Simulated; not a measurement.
# WH, a composed functional: a self-consistent calculation at fixed positions

Program: an electronic-structure code (development build), plane waves with its own PAW datasets. The cell is a known structure type with other elements put in, at an estimated volume. It was generated, and needn't be a real material.

## Input

Lengths are in Å, energies in eV and positions fractional. Keys for the starting density, mixing and convergence are left out.

```yaml
crystal:
  lattice:
    - [0.0, 2.29603979, 2.29603979]
    - [2.29603979, 0.0, 2.29603979]
    - [2.29603979, 2.29603979, 0.0]
  atoms:
    - { symbol: W, position: [0.0, 0.0, 0.0] }
    - { symbol: H, position: [0.5, 0.5, 0.5] }
kpoints:
  mp_grid: { grid: [7, 7, 7], shift: [0.0, 0.0, 0.0] }
magnetization:
  spin_polarized: false
scf:
  occupations: { method: cold, width: 0.0168 }
  lower_state_search: "off"
hamiltonian:
  pseudopotentials: { kind: paw }
  xc:
    exchange: { pbe: { weight: 1.0, kappa: 0.954, mu: 0.2142 } }
    correlation: { pbe: { weight: 1.0, beta: 0.0821 } }
basis:
  ecutwfc: 420
```

## Result

- Free energy: -10386.4984 eV per cell, -5193.2492 eV per atom (its zero depends on the PAW datasets)
- Energy extrapolated to zero smearing: -10386.4981 eV per cell
- Valence electrons: 15
- k-points at the start of the run: 20
- Spin: not polarised

Electrons near each atom are the smooth valence density's integral over a sphere (radii in Å: W 1.40, H 0.66). The spheres may overlap, only waves up to 11 Å⁻¹ are summed, and the values aren't ionic charges.

| Atom | Electrons |
|---|---|
| W 1 | 11.97 |
| H 2 | 0.57 |

Long-wave Fourier components of the smooth valence density, as the integral over the cell of the density times exp(-iG·r), in electrons:

| h k l | d, Å | Re | Im |
|---|---|---|---|
| 0 1 0 | 2.651 | 5.64 | 0.00 |
| 1 0 0 | 2.651 | 5.64 | 0.00 |
| 0 0 1 | 2.651 | 5.64 | 0.00 |
| 1 1 1 | 2.651 | 5.64 | 0.00 |
| 0 1 1 | 2.296 | 5.37 | 0.00 |
| 1 0 1 | 2.296 | 5.37 | 0.00 |
| 1 1 0 | 2.296 | 5.37 | 0.00 |
| 1 -1 0 | 1.623 | 2.68 | 0.00 |
| 1 2 1 | 1.623 | 2.68 | 0.00 |
| 2 1 1 | 1.623 | 2.68 | 0.00 |
| 0 1 -1 | 1.623 | 2.68 | 0.00 |
| 1 0 -1 | 1.623 | 2.68 | 0.00 |
| 1 1 2 | 1.623 | 2.68 | 0.00 |
| 0 1 2 | 1.385 | 1.20 | 0.00 |

This state isn't known to be the ground state.
